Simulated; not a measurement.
# Pb2Ti2O6, r2SCAN +U: a self-consistent calculation at fixed positions

Program: an electronic-structure code (development build), plane waves with its own PAW datasets. The cell matches entry 1011028 of the Crystallography Open Database, at 0.972 times its volume per atom.

## Input

Lengths are in Å, energies in eV and positions fractional. Keys for the starting density, mixing and convergence are left out.

```yaml
crystal:
  lattice:
    - [3.96247444, 4.17149496, 0.0]
    - [0.0, 4.17149496, 3.83864711]
    - [3.96247444, 0.0, 3.83864711]
  atoms:
    - { symbol: Pb, position: [0.0, 0.0, 0.0] }
    - { symbol: Pb, position: [0.5, 0.5, 0.5] }
    - { symbol: Ti, position: [0.25, 0.25, 0.25] }
    - { symbol: Ti, position: [0.75, 0.75, 0.75] }
    - { symbol: O, position: [0.0, 0.5, 0.5] }
    - { symbol: O, position: [0.5, 0.0, 0.0] }
    - { symbol: O, position: [0.0, 0.0, 0.5] }
    - { symbol: O, position: [0.5, 0.5, 0.0] }
    - { symbol: O, position: [0.0, 0.5, 0.0] }
    - { symbol: O, position: [0.5, 0.0, 0.5] }
kpoints:
  mp_grid: { grid: [4, 4, 4], shift: [0.0, 0.0, 0.0] }
magnetization:
  spin_polarized: true
scf:
  occupations: { method: cold, width: 0.0448 }
hamiltonian:
  pseudopotentials: { kind: paw }
  xc: r2scan
  hubbard:
    projectors: all-electron-ortho-atomic
    sites: [{ species: Ti, l: d, u_eff: 3.67 }]
basis:
  ecutwfc: 500
```

## Result

- Free energy: -32265.1542 eV per cell, -3226.5154 eV per atom (its zero depends on the PAW datasets)
- Energy extrapolated to zero smearing: -32265.1542 eV per cell
- Valence electrons: 88
- k-points at the start of the run: 18
- Spin: collinear, with every site's spin moment under 0.01 μB

Electrons near each atom are the smooth valence density's integral over a sphere (radii in Å: Pb 1.40, Ti 1.40, O 0.95). The spheres may overlap, only waves up to 11 Å⁻¹ are summed, and the values aren't ionic charges.

| Atom | Electrons |
|---|---|
| Pb 1 | 11.76 |
| Pb 2 | 11.76 |
| Ti 3 | 11.61 |
| Ti 4 | 11.61 |
| O 5 | 5.78 |
| O 6 | 5.78 |
| O 7 | 5.69 |
| O 8 | 5.69 |
| O 9 | 5.74 |
| O 10 | 5.74 |

Long-wave Fourier components of the smooth valence density, as the integral over the cell of the density times exp(-iG·r), in electrons:

| h k l | d, Å | Re | Im |
|---|---|---|---|
| 1 1 0 | 4.171 | -8.60 | 0.00 |
| 1 0 1 | 3.962 | -8.57 | 0.00 |
| 0 1 1 | 3.839 | -8.54 | 0.00 |
| 0 1 -1 | 2.873 | 19.0 | 0.00 |
| 2 1 1 | 2.873 | 19.0 | 0.00 |
| 1 0 -1 | 2.825 | 18.7 | 0.00 |
| 1 2 1 | 2.825 | 18.7 | 0.00 |
| 1 1 2 | 2.757 | 18.2 | 0.00 |
| 1 -1 0 | 2.757 | 18.2 | 0.00 |
| 0 0 2 | 2.300 | 21.5 | 0.00 |
| 0 2 0 | 2.300 | 21.5 | 0.00 |
| 2 0 0 | 2.300 | 21.5 | 0.00 |
| 2 2 2 | 2.300 | 21.5 | 0.00 |
| 2 2 0 | 2.086 | 38.8 | 0.00 |

This state isn't known to be the ground state.
